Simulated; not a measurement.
# Cs2Cl6Mn2, a composed functional: a self-consistent calculation at fixed positions

Program: an electronic-structure code (development build), plane waves with its own PAW datasets. The cell is a known structure type with other elements put in, at an estimated volume. It was generated, and needn't be a real material.

## Input

Lengths are in Å, energies in eV and positions fractional. Keys for the starting density, mixing and convergence are left out.

```yaml
crystal:
  lattice:
    - [7.1013541, 0.0, 0.0]
    - [-3.55067705, 6.14995734, 0.0]
    - [0.0, 0.0, 6.02774126]
  atoms:
    - { symbol: Cs, position: [0.3333, 0.6667, 0.75] }
    - { symbol: Cs, position: [0.6666, 0.3333, 0.25] }
    - { symbol: Cl, position: [0.164, 0.328, 0.25] }
    - { symbol: Cl, position: [0.836, 0.164, 0.75] }
    - { symbol: Cl, position: [0.672, 0.836, 0.25] }
    - { symbol: Cl, position: [0.836, 0.672, 0.75] }
    - { symbol: Cl, position: [0.164, 0.836, 0.25] }
    - { symbol: Cl, position: [0.328, 0.164, 0.75] }
    - { symbol: Mn, position: [0.0, 0.0, 0.0] }
    - { symbol: Mn, position: [0.0, 0.0, 0.5] }
kpoints:
  mp_grid: { grid: [3, 3, 3], shift: [0.0, 0.0, 0.0] }
magnetization:
  spin_polarized: false
scf:
  occupations: { method: fermi_dirac }
  lower_state_search: "off"
hamiltonian:
  pseudopotentials: { kind: paw }
  xc: { exchange: r2scan, correlation: pbe }
basis:
  ecutwfc: 500
```

## Result

- Free energy: -25693.0242 eV per cell, -2569.3024 eV per atom (its zero depends on the PAW datasets)
- Energy extrapolated to zero smearing: -25692.9241 eV per cell
- Valence electrons: 90
- k-points at the start of the run: 8
- Spin: not polarised

Electrons near each atom are the smooth valence density's integral over a sphere (radii in Å: Cs 1.40, Cl 1.28, Mn 1.40). The spheres may overlap, only waves up to 11 Å⁻¹ are summed, and the values aren't ionic charges.

| Atom | Electrons |
|---|---|
| Cs 1 | 6.70 |
| Cs 2 | 6.70 |
| Cl 3 | 6.25 |
| Cl 4 | 6.25 |
| Cl 5 | 6.25 |
| Cl 6 | 6.25 |
| Cl 7 | 6.25 |
| Cl 8 | 6.25 |
| Mn 9 | 14.07 |
| Mn 10 | 14.07 |

Long-wave Fourier components of the smooth valence density, as the integral over the cell of the density times exp(-iG·r), in electrons:

| h k l | d, Å | Re | Im |
|---|---|---|---|
| 0 1 0 | 6.150 | 26.9 | 0.00 |
| 1 0 0 | 6.150 | 26.9 | 0.00 |
| 1 -1 0 | 6.150 | 26.9 | 0.00 |
| 0 1 1 | 4.305 | -0.35 | 0.00 |
| 0 1 -1 | 4.305 | 0.35 | 0.00 |
| 1 0 1 | 4.305 | 0.35 | 0.00 |
| 1 0 -1 | 4.305 | -0.35 | 0.00 |
| 1 -1 1 | 4.305 | -0.35 | 0.00 |
| 1 -1 -1 | 4.305 | 0.35 | 0.00 |
| 1 1 0 | 3.551 | 21.8 | 0.00 |
| 1 -2 0 | 3.551 | 21.8 | 0.00 |
| 2 -1 0 | 3.551 | 21.8 | 0.01 |
| 0 2 0 | 3.075 | 6.91 | 0.00 |
| 2 0 0 | 3.075 | 6.91 | 0.00 |

This state isn't known to be the ground state. Spin polarisation was switched off, and a magnetic state may lie much lower.
